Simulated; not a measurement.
# B5H9, PBE: a self-consistent calculation at fixed positions

Program: an electronic-structure code (development build), plane waves with its own PAW datasets. The cell matches entry 2310830 of the Crystallography Open Database, at 0.972 times its volume per atom.

## Input

Lengths are in Å, energies in eV and positions fractional. Keys for the starting density, mixing and convergence are left out.

```yaml
crystal:
  lattice:
    - [0.0, 0.0, 5.330056]
    - [3.546766, -3.546766, 2.665028]
    - [3.546766, 3.546766, -2.665028]
  atoms:
    - { symbol: B, position: [0.202, 0.0, 0.0] }
    - { symbol: H, position: [0.092, 0.328, 0.328] }
    - { symbol: H, position: [0.42, 0.672, 0.328] }
    - { symbol: H, position: [0.092, 0.672, 0.672] }
    - { symbol: H, position: [0.764, 0.328, 0.672] }
    - { symbol: H, position: [0.427, 0.0, 0.0] }
    - { symbol: B, position: [0.0, 0.175, 0.175] }
    - { symbol: B, position: [0.175, 0.825, 0.175] }
    - { symbol: B, position: [1.0, 0.825, 0.825] }
    - { symbol: B, position: [0.825, 0.175, 0.825] }
    - { symbol: H, position: [0.971, 0.0, 0.272] }
    - { symbol: H, position: [0.971, 0.728, 0.0] }
    - { symbol: H, position: [0.699, 0.0, 0.728] }
    - { symbol: H, position: [0.699, 0.272, 0.0] }
kpoints:
  mp_grid: { grid: [4, 4, 4], shift: [0.0, 0.5, 0.5] }
magnetization:
  spin_polarized: false
scf:
  occupations: { method: fermi_dirac }
  lower_state_search: "off"
hamiltonian:
  pseudopotentials: { kind: paw }
  xc: pbe
basis:
  ecutwfc: 420
```

## Result

- Free energy: -922.4653 eV per cell, -65.8904 eV per atom (its zero depends on the PAW datasets)
- Energy extrapolated to zero smearing: -922.4653 eV per cell
- Valence electrons: 24
- k-points at the start of the run: 11
- Spin: not polarised

Electrons near each atom are the smooth valence density's integral over a sphere (radii in Å: B 1.15, H 0.66). The spheres may overlap, only waves up to 11 Å⁻¹ are summed, and the values aren't ionic charges.

| Atom | Electrons |
|---|---|
| B 1 | 3.96 |
| H 2 | 0.77 |
| H 3 | 0.77 |
| H 4 | 0.77 |
| H 5 | 0.77 |
| H 6 | 0.77 |
| B 7 | 3.75 |
| B 8 | 3.75 |
| B 9 | 3.75 |
| B 10 | 3.75 |
| H 11 | 0.77 |
| H 12 | 0.77 |
| H 13 | 0.77 |
| H 14 | 0.77 |

Long-wave Fourier components of the smooth valence density, as its integral over the cell times exp(-iG·r), in electrons:

| h k l | d, Å | Re | Im |
|---|---|---|---|
| 0 0 1 | 5.016 | 7.07 | 0.00 |
| 0 1 0 | 5.016 | 7.07 | 0.00 |
| 1 0 0 | 4.261 | 7.58 | -1.27 |
| 1 0 -1 | 4.261 | 7.58 | -1.27 |
| 1 1 0 | 4.261 | 7.58 | -1.27 |
| 1 1 -1 | 4.261 | 7.58 | -1.27 |
| 0 1 1 | 3.547 | 4.39 | 0.00 |
| 0 1 -1 | 3.547 | 4.39 | 0.00 |
| 1 0 1 | 2.726 | -1.73 | -0.95 |
| 1 0 -2 | 2.726 | -1.73 | -0.95 |
| 1 1 1 | 2.726 | -1.73 | -0.95 |
| 1 1 -2 | 2.726 | -1.73 | -0.95 |
| 1 2 0 | 2.726 | -1.73 | -0.95 |
| 1 2 -1 | 2.726 | -1.73 | -0.95 |

This state isn't known to be the ground state.
